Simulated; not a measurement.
# Si4Ho2Cr4, PBE: a self-consistent calculation at fixed positions

Program: an electronic-structure code (development build), plane waves with its own PAW datasets. The cell is strained, with displaced atoms. It was generated, and needn't be a real material.

## Input

Lengths are in Å, energies in eV and positions fractional. Keys for the starting density, mixing and convergence are left out.

```yaml
crystal:
  lattice:
    - [0.017288, 7.914402, -0.135975]
    - [3.917927, 0.008644, -0.002945]
    - [1.967297, 2.075527, -5.556651]
  atoms:
    - { symbol: Si, position: [0.204513, 0.356861, 0.215337] }
    - { symbol: Si, position: [0.670614, 0.337486, 0.204962] }
    - { symbol: Si, position: [0.32576, 0.609556, 0.77357] }
    - { symbol: Si, position: [0.793375, 0.570322, 0.798809] }
    - { symbol: Ho, position: [0.019419, 0.993882, 0.98968] }
    - { symbol: Ho, position: [0.469081, 0.012158, 0.006419] }
    - { symbol: Cr, position: [0.354224, 0.232115, 0.486862] }
    - { symbol: Cr, position: [0.873148, 0.20187, 0.544138] }
    - { symbol: Cr, position: [0.108521, 0.75474, 0.51863] }
    - { symbol: Cr, position: [0.618532, 0.720945, 0.516018] }
kpoints:
  mp_grid: { grid: [3, 5, 3], shift: [0.5, 0.0, 0.0] }
magnetization:
  spin_polarized: false
scf:
  occupations: { method: fermi_dirac }
  lower_state_search: "off"
hamiltonian:
  pseudopotentials: { kind: paw }
  xc: pbe
basis:
  ecutwfc: 420
```

## Result

- Free energy: -38689.7524 eV per cell, -3868.9752 eV per atom (its zero depends on the PAW datasets)
- Energy extrapolated to zero smearing: -38688.9634 eV per cell
- Valence electrons: 114
- k-points at the start of the run: 23
- Spin: not polarised

Electrons near each atom are the smooth valence density's integral over a sphere (radii in Å: Si 1.40, Ho 1.40, Cr 1.40). The spheres may overlap, only waves up to 11 Å⁻¹ are summed, and the values aren't ionic charges.

| Atom | Electrons |
|---|---|
| Si 1 | 3.73 |
| Si 2 | 3.55 |
| Si 3 | 3.74 |
| Si 4 | 3.79 |
| Ho 5 | 18.95 |
| Ho 6 | 19.09 |
| Cr 7 | 13.50 |
| Cr 8 | 13.36 |
| Cr 9 | 13.44 |
| Cr 10 | 13.37 |

Long-wave Fourier components of the smooth valence density, as its integral over the cell times exp(-iG·r), in electrons:

| h k l | d, Å | Re | Im |
|---|---|---|---|
| 1 0 0 | 7.368 | 0.62 | -6.48 |
| 0 0 1 | 5.519 | -9.85 | 5.50 |
| 1 0 1 | 5.481 | -4.81 | 0.57 |
| 1 0 -1 | 3.801 | 1.94 | -8.35 |
| 2 0 1 | 3.764 | 24.0 | 3.26 |
| 0 1 1 | 3.694 | 21.8 | -1.56 |
| 0 1 0 | 3.691 | 28.6 | -1.26 |
| 2 0 0 | 3.684 | 24.3 | 1.97 |
| 1 1 1 | 3.482 | 1.57 | 2.41 |
| 1 -1 0 | 3.469 | 4.96 | -6.59 |
| 1 1 0 | 3.153 | 1.98 | -3.13 |
| 1 -1 -1 | 3.147 | -1.40 | -5.43 |
| 1 0 2 | 2.964 | 5.14 | -6.87 |
| 2 1 1 | 2.790 | -6.18 | -3.97 |

This state isn't known to be the ground state.
